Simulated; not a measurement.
# Rh2BaHg2, a composed functional: a self-consistent calculation at fixed positions

Program: an electronic-structure code (development build), plane waves with its own PAW datasets. The cell is a known structure type with other elements put in, then strained and with its atoms displaced. It was generated, and needn't be a real material.

## Input

Lengths are in Å, energies in eV and positions fractional. Keys for the starting density, mixing and convergence are left out.

```yaml
crystal:
  lattice:
    - [-0.034075, 4.224333, -0.031959]
    - [4.126348, -0.034075, -0.010346]
    - [2.062898, 2.146905, -6.740734]
  atoms:
    - { symbol: Rh, position: [0.75894, 0.23531, 0.461262] }
    - { symbol: Rh, position: [0.250054, 0.739179, 0.485994] }
    - { symbol: Ba, position: [0.067177, 0.021206, 0.013952] }
    - { symbol: Hg, position: [0.343027, 0.31013, 0.310992] }
    - { symbol: Hg, position: [0.615792, 0.708129, 0.714111] }
kpoints:
  mp_grid: { grid: [5, 5, 3], shift: [0.5, 0.5, 0.0] }
magnetization:
  spin_polarized: false
scf:
  occupations: { method: gaussian, width: 0.0207 }
  lower_state_search: "off"
hamiltonian:
  pseudopotentials: { kind: paw }
  xc: { exchange: rpbe, correlation: lyp }
basis:
  ecutwfc: 420
```

## Result

- Free energy: -46392.1767 eV per cell, -9278.4353 eV per atom (its zero depends on the PAW datasets)
- Energy extrapolated to zero smearing: -46392.1759 eV per cell
- Valence electrons: 84
- k-points at the start of the run: 38
- Spin: not polarised

Electrons near each atom are the smooth valence density's integral over a sphere (radii in Å: Rh 1.40, Ba 1.40, Hg 1.40). The spheres may overlap, only waves up to 11 Å⁻¹ are summed, and the values aren't ionic charges.

| Atom | Electrons |
|---|---|
| Rh 1 | 16.70 |
| Rh 2 | 16.57 |
| Ba 3 | 7.39 |
| Hg 4 | 19.36 |
| Hg 5 | 18.92 |

Long-wave Fourier components of the smooth valence density, as its integral over the cell times exp(-iG·r), in electrons:

| h k l | d, Å | Re | Im |
|---|---|---|---|
| 0 0 1 | 6.719 | -33.4 | -4.90 |
| 1 0 1 | 4.047 | -10.1 | -3.25 |
| 1 0 0 | 4.012 | -14.3 | -4.70 |
| 0 1 1 | 3.950 | -21.5 | 1.59 |
| 0 1 0 | 3.938 | -4.14 | -0.06 |
| 0 0 2 | 3.360 | 3.63 | 10.4 |
| 1 0 2 | 3.097 | 25.1 | -3.60 |
| 1 0 -1 | 3.050 | 23.7 | 4.11 |
| 0 1 2 | 3.043 | 26.3 | -3.93 |
| 0 1 -1 | 3.027 | 30.0 | 0.31 |
| 1 -1 0 | 2.976 | 4.54 | 5.64 |
| 1 1 1 | 2.928 | 5.89 | -6.69 |
| 1 -1 1 | 2.728 | 7.81 | -1.45 |
| 1 -1 -1 | 2.714 | 23.6 | -5.34 |

This state isn't known to be the ground state.
